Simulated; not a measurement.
# YbB2Co3, PBE with spin-orbit coupling: a self-consistent calculation at fixed positions

Program: an electronic-structure code (development build), plane waves with its own PAW datasets. The cell is a known structure type with other elements put in, at an estimated volume. It was generated, and needn't be a real material.

## Input

Lengths are in Å, energies in eV and positions fractional. Keys for the starting density, mixing and convergence are left out.

```yaml
crystal:
  lattice:
    - [4.98419901, 0.0, 0.0]
    - [-2.492099, 4.31644675, 0.0]
    - [0.0, 0.0, 2.98576606]
  atoms:
    - { symbol: Yb, position: [0.0, 0.0, 0.0], spin: 1, spin_axis: [0.0, 0.0, 1.0] }
    - { symbol: B, position: [0.3333, 0.6667, 0.0] }
    - { symbol: B, position: [0.6666, 0.3333, 0.0] }
    - { symbol: Co, position: [0.5, 0.0, 0.5], spin: 3, spin_axis: [0.0, 0.0, 1.0] }
    - { symbol: Co, position: [0.5, 0.5, 0.5], spin: 3, spin_axis: [0.0, 0.0, 1.0] }
    - { symbol: Co, position: [0.0, 0.5, 0.5], spin: 3, spin_axis: [0.0, 0.0, 1.0] }
kpoints:
  mp_grid: { grid: [4, 4, 6], shift: [0.0, 0.0, 0.5] }
magnetization:
  noncollinear: true
  spin_orbit: true
scf:
  occupations: { method: fermi_dirac }
hamiltonian:
  pseudopotentials: { kind: paw_fr }
  xc: pbe
basis:
  ecutwfc: 420
```

## Result

- Free energy: -29504.5918 eV per cell, -4917.4320 eV per atom (its zero depends on the PAW datasets)
- Energy extrapolated to zero smearing: -29504.4564 eV per cell
- Valence electrons: 81
- k-points at the start of the run: 30
- Spin: spinor wavefunctions
- Total spin moment of the cell: about (0.0, 0.0, 0.0) μB

Electrons near each atom are the smooth valence density's integral over a sphere (radii in Å: Yb 1.40, B 1.15, Co 1.39). The spheres may overlap, only waves up to 11 Å⁻¹ are summed, and the values aren't ionic charges. The spin moments are the program's own, under a smooth weight round each atom that overlaps its neighbours', so an atom can show some of a neighbour's spin and they needn't add up to the total.

| Atom | Electrons | Spin moment (x, y, z), μB |
|---|---|---|
| Yb 1 | 22.14 | 0.00, 0.00, 0.03 |
| B 2 | 3.08 | 0.00, 0.00, 0.00 |
| B 3 | 3.08 | 0.00, 0.00, 0.00 |
| Co 4 | 17.45 | 0.00, 0.00, 0.00 |
| Co 5 | 17.45 | 0.00, 0.00, 0.00 |
| Co 6 | 17.45 | 0.00, 0.00, 0.00 |

Long-wave Fourier components of the smooth valence density, as its integral over the cell times exp(-iG·r), in electrons:

| h k l | d, Å | Re | Im |
|---|---|---|---|
| 0 1 0 | 4.316 | 2.89 | 0.00 |
| 1 0 0 | 4.316 | 2.89 | 0.00 |
| 1 -1 0 | 4.316 | 2.89 | 0.00 |
| 0 0 1 | 2.986 | -18.7 | 0.00 |
| 1 1 0 | 2.492 | 4.93 | 0.00 |
| 1 -2 0 | 2.492 | 4.93 | 0.00 |
| 2 -1 0 | 2.492 | 4.93 | 0.00 |
| 0 1 1 | 2.456 | 24.5 | 0.00 |
| 0 1 -1 | 2.456 | 24.5 | 0.00 |
| 1 0 1 | 2.455 | 24.5 | 0.00 |
| 1 0 -1 | 2.455 | 24.5 | 0.00 |
| 1 -1 1 | 2.455 | 24.5 | 0.00 |
| 1 -1 -1 | 2.455 | 24.5 | 0.00 |
| 0 2 0 | 2.158 | 42.5 | 0.00 |

This state isn't known to be the ground state.
